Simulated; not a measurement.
# PdMn3N, a composed functional: a self-consistent calculation at fixed positions

Program: an electronic-structure code (development build), plane waves with its own PAW datasets. The cell matches entry 1009045 of the Crystallography Open Database, at 1.004 times its volume per atom.

## Input

Lengths are in Å, energies in eV and positions fractional. Keys for the starting density, mixing and convergence are left out.

```yaml
crystal:
  lattice:
    - [3.983684, 0.0, 0.0]
    - [0.0, 3.983684, 0.0]
    - [0.0, 0.0, 3.983684]
  atoms:
    - { symbol: Pd, position: [0.0, 0.0, 0.0], spin: 1.0 }
    - { symbol: Mn, position: [0.0, 0.5, 0.5], spin: 4.5 }
    - { symbol: Mn, position: [0.5, 0.0, 0.5], spin: -4.5 }
    - { symbol: Mn, position: [0.5, 0.5, 0.0], spin: -4.5 }
    - { symbol: "N", position: [0.5, 0.5, 0.5] }
kpoints:
  mp_grid: { grid: [3, 3, 3], shift: [0, 0, 0] }
magnetization:
  spin_polarized: true
scf:
  occupations: { method: methfessel_paxton, width: 0.0291 }
hamiltonian:
  pseudopotentials: { kind: paw }
  xc: { preset: r2scan0, exx: 0.371 }
basis:
  ecutwfc: 500
```

## Result

The hybrid ran on the mesh above. Its free energy and density were then corrected to a 5×5×5 mesh, by adding the change that an r2SCAN run showed between the two meshes.

- Free energy: -19077.7038 eV per cell, -3815.5408 eV per atom (its zero depends on the PAW datasets)
- Valence electrons: 68
- Spin: collinear
- Total spin moment of the cell: about -4.0 μB

Electrons near each atom are the smooth valence density's integral over a sphere (radii in Å: Pd 1.40, Mn 1.40, N 1.02). The spheres may overlap, only waves up to 11 Å⁻¹ are summed, and the values aren't ionic charges. The spin moments are the program's own, from other spheres that don't overlap.

| Atom | Electrons | Spin moment, μB |
|---|---|---|
| Pd 1 | 17.53 | -0.02 |
| Mn 2 | 14.60 | 3.76 |
| Mn 3 | 14.60 | -3.76 |
| Mn 4 | 14.60 | -3.76 |
| N 5 | 5.23 | 0.07 |

Long-wave Fourier components of the smooth valence density, as its integral over the cell times exp(-iG·r), in electrons:

| h k l | d, Å | Re | Im |
|---|---|---|---|
| 0 0 1 | 3.984 | -1.88 | 0.00 |
| 0 1 0 | 3.984 | -1.88 | 0.00 |
| 1 0 0 | 3.984 | -1.94 | 0.00 |
| 0 1 1 | 2.817 | 4.48 | 0.00 |
| 0 1 -1 | 2.817 | 4.46 | 0.00 |
| 1 0 1 | 2.817 | 4.44 | 0.00 |
| 1 0 -1 | 2.817 | 4.44 | 0.00 |
| 1 1 0 | 2.817 | 4.44 | 0.00 |
| 1 -1 0 | 2.817 | 4.44 | 0.00 |
| 1 1 1 | 2.300 | 32.0 | 0.00 |
| 1 1 -1 | 2.300 | 32.0 | 0.00 |
| 1 -1 1 | 2.300 | 32.0 | 0.00 |
| 1 -1 -1 | 2.300 | 32.0 | 0.00 |
| 0 0 2 | 1.992 | 32.1 | 0.00 |

This state isn't known to be the ground state.
